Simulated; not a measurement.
# Ru3B2Th, a composed functional: a self-consistent calculation at fixed positions

Program: an electronic-structure code (development build), plane waves with its own PAW datasets. The cell is strained, with displaced atoms. It was generated, and needn't be a real material.

## Input

Lengths are in Å, energies in eV and positions fractional. Keys for the starting density, mixing and convergence are left out.

```yaml
crystal:
  lattice:
    - [5.524235, -0.018666, -0.00018]
    - [-2.778283, 4.857645, -0.008863]
    - [-0.0001, -0.005741, 3.116909]
  atoms:
    - { symbol: Ru, position: [0.448129, 0.993699, 0.445843] }
    - { symbol: Ru, position: [0.511688, 0.511214, 0.568041] }
    - { symbol: Ru, position: [0.005252, 0.496149, 0.472977] }
    - { symbol: B, position: [0.351431, 0.663297, 0.071695] }
    - { symbol: B, position: [0.647524, 0.351878, 0.07668] }
    - { symbol: Th, position: [0.966614, 0.987468, 0.989692] }
kpoints:
  mp_grid: { grid: [4, 4, 6], shift: [0.0, 0.0, 0.5] }
magnetization:
  spin_polarized: false
scf:
  occupations: { method: fermi_dirac }
  lower_state_search: "off"
hamiltonian:
  pseudopotentials: { kind: paw }
  xc:
    exchange: { pbe: { weight: 1.0, kappa: 0.458, mu: 0.1819 } }
    correlation: lda
basis:
  ecutwfc: 420
```

## Result

- Free energy: -31243.8737 eV per cell, -5207.3123 eV per atom (its zero depends on the PAW datasets)
- Energy extrapolated to zero smearing: -31243.8156 eV per cell
- Valence electrons: 66
- k-points at the start of the run: 48
- Spin: not polarised

Electrons near each atom are the smooth valence density's integral over a sphere (radii in Å: Ru 1.40, B 1.15, Th 1.40). The spheres may overlap, only waves up to 11 Å⁻¹ are summed, and the values aren't ionic charges.

| Atom | Electrons |
|---|---|
| Ru 1 | 15.53 |
| Ru 2 | 15.68 |
| Ru 3 | 15.47 |
| B 4 | 3.23 |
| B 5 | 3.18 |
| Th 6 | 8.75 |

Long-wave Fourier components of the smooth valence density, as its integral over the cell times exp(-iG·r), in electrons:

| h k l | d, Å | Re | Im |
|---|---|---|---|
| 0 1 0 | 4.848 | -8.00 | 1.85 |
| 1 -1 0 | 4.814 | -6.53 | -2.08 |
| 1 0 0 | 4.786 | -7.61 | -2.08 |
| 0 0 1 | 3.117 | -21.7 | -2.07 |
| 1 -2 0 | 2.798 | -3.23 | -3.19 |
| 1 1 0 | 2.782 | -3.09 | -3.65 |
| 2 -1 0 | 2.762 | -5.25 | 7.85 |
| 0 1 -1 | 2.626 | 9.94 | 3.79 |
| 1 -1 1 | 2.618 | 9.55 | 10.4 |
| 0 1 1 | 2.617 | 9.48 | -4.52 |
| 1 -1 -1 | 2.614 | 11.1 | -6.12 |
| 1 0 -1 | 2.614 | 9.63 | 4.27 |
| 1 0 1 | 2.610 | 7.10 | 1.36 |
| 0 2 0 | 2.424 | 24.4 | 0.33 |

This state isn't known to be the ground state.
